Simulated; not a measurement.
# Sb2I6, HSE06: a self-consistent calculation at fixed positions

Program: an electronic-structure code (development build), plane waves with its own PAW datasets. The cell is strained, with displaced atoms. It was generated, and needn't be a real material.

## Input

Lengths are in Å, energies in eV and positions fractional. Keys for the starting density, mixing and convergence are left out.

```yaml
crystal:
  lattice:
    - [3.787964, 6.561963, -0.004185]
    - [-3.785806, 6.560717, -0.003275]
    - [-0.001567, -4.378238, 7.05784]
  atoms:
    - { symbol: Sb, position: [0.181166, 0.181355, 0.543483] }
    - { symbol: Sb, position: [0.781517, 0.784154, 0.45077] }
    - { symbol: I, position: [0.40832, 0.117039, 0.216685] }
    - { symbol: I, position: [0.757963, 0.439729, 0.247241] }
    - { symbol: I, position: [0.071529, 0.754182, 0.265728] }
    - { symbol: I, position: [0.597273, 0.911185, 0.769395] }
    - { symbol: I, position: [0.228413, 0.592266, 0.742889] }
    - { symbol: I, position: [0.945123, 0.262245, 0.803976] }
kpoints:
  mp_grid: { grid: [2, 2, 2], shift: [0, 0, 0] }
magnetization:
  spin_polarized: false
scf:
  occupations: { method: fermi_dirac }
hamiltonian:
  pseudopotentials: { kind: paw }
  xc: hse06
basis:
  ecutwfc: 420
```

## Result

The hybrid ran on the mesh above. Its free energy and density were then corrected to a 3×3×3 mesh, by adding the change that a PBE run showed between the two meshes.

- Free energy: -58083.7594 eV per cell, -7260.4699 eV per atom (its zero depends on the PAW datasets)
- Valence electrons: 132
- k-points at the start of the run: 8
- Spin: not polarised

Electrons near each atom are the smooth valence density's integral over a sphere (radii in Å: Sb 1.40, I 1.40). The spheres may overlap, only waves up to 11 Å⁻¹ are summed, and the values aren't ionic charges.

| Atom | Electrons |
|---|---|
| Sb 1 | 12.69 |
| Sb 2 | 12.96 |
| I 3 | 15.01 |
| I 4 | 15.22 |
| I 5 | 15.06 |
| I 6 | 15.02 |
| I 7 | 15.05 |
| I 8 | 15.02 |

Long-wave Fourier components of the smooth valence density, as its integral over the cell times exp(-iG·r), in electrons:

| h k l | d, Å | Re | Im |
|---|---|---|---|
| 0 0 1 | 7.055 | -17.1 | -1.02 |
| 1 1 -1 | 6.269 | 9.53 | -1.51 |
| 1 0 0 | 6.265 | 13.4 | -0.08 |
| 0 1 0 | 6.264 | 4.78 | 1.49 |
| 1 0 -1 | 5.578 | -16.4 | -0.25 |
| 0 1 -1 | 5.576 | -8.21 | -10.4 |
| 1 1 0 | 5.574 | -26.5 | -2.92 |
| 1 1 -2 | 4.121 | -7.98 | -9.39 |
| 0 1 1 | 4.118 | 0.57 | -5.55 |
| 1 0 1 | 4.117 | 0.44 | 3.12 |
| 2 1 -1 | 3.788 | -12.5 | 7.07 |
| 1 2 -1 | 3.787 | -25.0 | 12.5 |
| 1 -1 0 | 3.787 | -9.86 | -2.23 |
| 1 0 -2 | 3.558 | 18.8 | -8.12 |

This state isn't known to be the ground state.
